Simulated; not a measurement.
# VN2, r2SCAN: a self-consistent calculation at fixed positions

Program: an electronic-structure code (development build), plane waves with its own PAW datasets. The cell is a known structure type with other elements put in, at an estimated volume. It was generated, and needn't be a real material.

## Input

Lengths are in Å, energies in eV and positions fractional. Keys for the starting density, mixing and convergence are left out.

```yaml
crystal:
  lattice:
    - [0.0, 2.223818, 2.223818]
    - [2.223818, 0.0, 2.223818]
    - [2.223818, 2.223818, 0.0]
  atoms:
    - { symbol: V, position: [0.0, 0.0, 0.0] }
    - { symbol: "N", position: [0.25, 0.25, 0.25] }
    - { symbol: "N", position: [0.75, 0.75, 0.75] }
kpoints:
  mp_grid: { grid: [7, 7, 7], shift: [0.0, 0.0, 0.0] }
magnetization:
  spin_polarized: false
scf:
  occupations: { method: fermi_dirac }
  lower_state_search: "off"
hamiltonian:
  pseudopotentials: { kind: paw }
  xc: r2scan
basis:
  ecutwfc: 500
```

## Result

- Free energy: -3685.0667 eV per cell, -1228.3556 eV per atom (its zero depends on the PAW datasets)
- Energy extrapolated to zero smearing: -3685.0416 eV per cell
- Valence electrons: 23
- k-points at the start of the run: 20
- Spin: not polarised

Electrons near each atom are the smooth valence density's integral over a sphere (radii in Å: V 1.40, N 1.02). The spheres may overlap, only waves up to 11 Å⁻¹ are summed, and the values aren't ionic charges.

| Atom | Electrons |
|---|---|
| V 1 | 14.38 |
| N 2 | 5.15 |
| N 3 | 5.15 |

Long-wave Fourier components of the smooth valence density, as its integral over the cell times exp(-iG·r), in electrons:

| h k l | d, Å | Re | Im |
|---|---|---|---|
| 0 0 1 | 2.568 | 7.33 | 0.00 |
| 0 1 0 | 2.568 | 7.33 | 0.00 |
| 1 0 0 | 2.568 | 7.33 | 0.00 |
| 1 1 1 | 2.568 | 7.33 | 0.00 |
| 0 1 1 | 2.224 | 1.34 | 0.00 |
| 1 0 1 | 2.224 | 1.34 | 0.00 |
| 1 1 0 | 2.224 | 1.34 | 0.00 |
| 1 2 1 | 1.573 | 6.52 | 0.00 |
| 2 1 1 | 1.573 | 6.52 | 0.00 |
| 0 1 -1 | 1.573 | 6.52 | 0.00 |
| 1 0 -1 | 1.573 | 6.52 | 0.00 |
| 1 1 2 | 1.573 | 6.52 | 0.00 |
| 1 -1 0 | 1.573 | 6.52 | 0.00 |
| 0 1 2 | 1.341 | 2.89 | 0.00 |

This state isn't known to be the ground state.
